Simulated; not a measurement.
# BaBr2, PBE: a self-consistent calculation at fixed positions

Program: an electronic-structure code (development build), plane waves with its own PAW datasets. The cell is a known structure type with other elements put in, at an estimated volume. It was generated, and needn't be a real material.

## Input

Lengths are in Å, energies in eV and positions fractional. Keys for the starting density, mixing and convergence are left out.

```yaml
crystal:
  lattice:
    - [0.0, 3.746083, 3.746083]
    - [3.746083, 0.0, 3.746083]
    - [3.746083, 3.746083, 0.0]
  atoms:
    - { symbol: Ba, position: [0.0, 0.0, 0.0] }
    - { symbol: Br, position: [0.25, 0.25, 0.25] }
    - { symbol: Br, position: [0.75, 0.75, 0.75] }
kpoints:
  mp_grid: { grid: [4, 4, 4], shift: [0.0, 0.0, 0.0] }
magnetization:
  spin_polarized: false
scf:
  occupations: { method: fermi_dirac, width: 0.01 }
  lower_state_search: "off"
hamiltonian:
  pseudopotentials: { kind: paw }
  xc: pbe
basis:
  ecutwfc: 420
```

## Result

- Free energy: -11522.5849 eV per cell, -3840.8616 eV per atom (its zero depends on the PAW datasets)
- Energy extrapolated to zero smearing: -11522.5849 eV per cell
- Valence electrons: 24
- k-points at the start of the run: 8
- Spin: not polarised

Electrons near each atom are the smooth valence density's integral over a sphere (radii in Å: Ba 1.40, Br 1.40). The spheres may overlap, only waves up to 11 Å⁻¹ are summed, and the values aren't ionic charges.

| Atom | Electrons |
|---|---|
| Ba 1 | 7.35 |
| Br 2 | 6.15 |
| Br 3 | 6.15 |

Long-wave Fourier components of the smooth valence density, as the integral over the cell of the density times exp(-iG·r), in electrons:

| h k l | d, Å | Re | Im |
|---|---|---|---|
| 0 0 1 | 4.326 | 5.62 | 0.00 |
| 0 1 0 | 4.326 | 5.62 | 0.00 |
| 1 0 0 | 4.326 | 5.62 | 0.00 |
| 1 1 1 | 4.326 | 5.62 | 0.00 |
| 0 1 1 | 3.746 | -3.33 | 0.00 |
| 1 0 1 | 3.746 | -3.33 | 0.00 |
| 1 1 0 | 3.746 | -3.33 | 0.00 |
| 0 1 -1 | 2.649 | 7.07 | 0.00 |
| 1 0 -1 | 2.649 | 7.07 | 0.00 |
| 1 -1 0 | 2.649 | 7.07 | 0.00 |
| 1 1 2 | 2.649 | 7.07 | 0.00 |
| 1 2 1 | 2.649 | 7.07 | 0.00 |
| 2 1 1 | 2.649 | 7.07 | 0.00 |
| 0 1 2 | 2.259 | 1.66 | 0.00 |

This state isn't known to be the ground state.
